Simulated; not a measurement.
# Mn2O4H4, r2SCAN: a self-consistent calculation at fixed positions

Program: an electronic-structure code (development build), plane waves with its own PAW datasets. The cell is a known structure type with other elements put in, at an estimated volume. It was generated, and needn't be a real material.

## Input

Lengths are in Å, energies in eV and positions fractional. Keys for the starting density, mixing and convergence are left out.

```yaml
crystal:
  lattice:
    - [1.63126228, 2.82543145, 0.0]
    - [-1.63126128, 2.82543145, 4.7647585]
    - [3.26252356, 0.0, 4.7647585]
  atoms:
    - { symbol: Mn, position: [0.0, 0.0, 0.0], spin: 4.5 }
    - { symbol: Mn, position: [0.5, 0.5, 0.5], spin: -4.5 }
    - { symbol: O, position: [0.3877, 0.279, 0.9456] }
    - { symbol: O, position: [0.8877, 0.779, 0.4456] }
    - { symbol: O, position: [0.1123, 0.221, 0.5544] }
    - { symbol: O, position: [0.6123, 0.721, 0.0544] }
    - { symbol: H, position: [0.2855, 0.3812, 0.0478] }
    - { symbol: H, position: [0.7855, 0.8812, 0.5478] }
    - { symbol: H, position: [0.2145, 0.1188, 0.4522] }
    - { symbol: H, position: [0.7145, 0.6188, 0.9522] }
kpoints:
  mp_grid: { grid: [6, 4, 4], shift: [0.0, 0.0, 0.0] }
magnetization:
  spin_polarized: true
scf:
  occupations: { method: fermi_dirac, width: 0.0171 }
hamiltonian:
  pseudopotentials: { kind: paw }
  xc: r2scan
basis:
  ecutwfc: 500
```

## Result

- Free energy: -10149.5423 eV per cell, -1014.9542 eV per atom (its zero depends on the PAW datasets)
- Energy extrapolated to zero smearing: -10149.5423 eV per cell
- Valence electrons: 58
- k-points at the start of the run: 52
- Spin: collinear
- Total spin moment of the cell: about 0.0 μB

Electrons near each atom are the smooth valence density's integral over a sphere (radii in Å: Mn 1.40, O 0.95, H 0.66). The spheres may overlap, only waves up to 11 Å⁻¹ are summed, and the values aren't ionic charges. The spin moments are the program's own, from other spheres that don't overlap.

| Atom | Electrons | Spin moment, μB |
|---|---|---|
| Mn 1 | 14.18 | 4.22 |
| Mn 2 | 14.18 | -4.22 |
| O 3 | 5.89 | 0.02 |
| O 4 | 5.89 | -0.02 |
| O 5 | 5.89 | -0.02 |
| O 6 | 5.89 | 0.02 |
| H 7 | 1.04 | 0.00 |
| H 8 | 1.04 | 0.00 |
| H 9 | 1.04 | 0.00 |
| H 10 | 1.04 | 0.00 |

Long-wave Fourier components of the smooth valence density, as its integral over the cell times exp(-iG·r), in electrons:

| h k l | d, Å | Re | Im |
|---|---|---|---|
| 0 1 1 | 4.765 | 26.1 | 0.00 |
| 1 0 1 | 2.825 | 10.3 | 0.00 |
| 1 1 0 | 2.825 | 10.3 | 0.00 |
| 0 1 -1 | 2.825 | 10.3 | 0.00 |
| 1 0 -1 | 2.430 | 3.82 | 0.00 |
| 1 1 2 | 2.430 | 3.82 | 0.00 |
| 1 2 1 | 2.430 | 31.4 | 0.00 |
| 1 -1 0 | 2.430 | 31.4 | 0.00 |
| 0 0 2 | 2.430 | 31.4 | 0.00 |
| 0 2 0 | 2.430 | 3.83 | 0.00 |
| 0 2 2 | 2.382 | 4.15 | 0.00 |
| 1 2 3 | 1.821 | 16.6 | 0.00 |
| 1 3 2 | 1.821 | 20.7 | 0.00 |
| 1 -2 -1 | 1.821 | 20.7 | 0.00 |

This state isn't known to be the ground state.
